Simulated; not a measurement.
# Dy4Bi2Pd4, r2SCAN: a self-consistent calculation at fixed positions

Program: an electronic-structure code (development build), plane waves with its own PAW datasets. The cell is a known structure type with other elements put in, at an estimated volume. It was generated, and needn't be a real material.

## Input

Lengths are in Å, energies in eV and positions fractional. Keys for the starting density, mixing and convergence are left out.

```yaml
crystal:
  lattice:
    - [7.76732, 0.0, 0.0]
    - [0.0, 7.76732, 0.0]
    - [0.0, 0.0, 3.665109]
  atoms:
    - { symbol: Dy, position: [0.1726, 0.6726, 0.5] }
    - { symbol: Dy, position: [0.3274, 0.1726, 0.5] }
    - { symbol: Dy, position: [0.8274, 0.3274, 0.5] }
    - { symbol: Dy, position: [0.6726, 0.8274, 0.5] }
    - { symbol: Bi, position: [0.0, 0.0, 0.0] }
    - { symbol: Bi, position: [0.5, 0.5, 0.0] }
    - { symbol: Pd, position: [0.3741, 0.8741, 0.0] }
    - { symbol: Pd, position: [0.1259, 0.3741, 0.0] }
    - { symbol: Pd, position: [0.6259, 0.1259, 0.0] }
    - { symbol: Pd, position: [0.8741, 0.6259, 0.0] }
kpoints:
  mp_grid: { grid: [3, 3, 5], shift: [0.0, 0.0, 0.5] }
magnetization:
  spin_polarized: false
scf:
  occupations: { method: gaussian, width: 0.0536 }
  lower_state_search: standard
hamiltonian:
  pseudopotentials: { kind: paw }
  xc: r2scan
basis:
  ecutwfc: 500
```

## Result

- Free energy: -95227.1459 eV per cell, -9522.7146 eV per atom (its zero depends on the PAW datasets)
- Energy extrapolated to zero smearing: -95227.0909 eV per cell
- Valence electrons: 182
- k-points at the start of the run: 9
- Spin: not polarised

Electrons near each atom are the smooth valence density's integral over a sphere (radii in Å: Dy 1.40, Bi 1.40, Pd 1.40). The spheres may overlap, only waves up to 11 Å⁻¹ are summed, and the values aren't ionic charges.

| Atom | Electrons |
|---|---|
| Dy 1 | 17.89 |
| Dy 2 | 17.89 |
| Dy 3 | 17.89 |
| Dy 4 | 17.89 |
| Bi 5 | 12.92 |
| Bi 6 | 12.92 |
| Pd 7 | 17.43 |
| Pd 8 | 17.43 |
| Pd 9 | 17.43 |
| Pd 10 | 17.43 |

Long-wave Fourier components of the smooth valence density, as its integral over the cell times exp(-iG·r), in electrons:

| h k l | d, Å | Re | Im |
|---|---|---|---|
| 1 1 0 | 5.492 | -21.8 | 0.00 |
| 1 -1 0 | 5.492 | -21.8 | 0.00 |
| 0 2 0 | 3.884 | -13.8 | 0.00 |
| 2 0 0 | 3.884 | -13.8 | 0.00 |
| 0 0 1 | 3.665 | 15.6 | 0.00 |
| 1 2 0 | 3.474 | -3.61 | 0.00 |
| 1 -2 0 | 3.474 | 3.61 | 0.00 |
| 2 1 0 | 3.474 | 3.61 | 0.00 |
| 2 -1 0 | 3.474 | -3.61 | 0.00 |
| 1 1 1 | 3.049 | 3.87 | 0.00 |
| 1 1 -1 | 3.049 | 3.87 | 0.00 |
| 1 -1 1 | 3.049 | 3.87 | 0.00 |
| 1 -1 -1 | 3.049 | 3.87 | 0.00 |
| 2 2 0 | 2.746 | 29.4 | 0.00 |

This state isn't known to be the ground state.
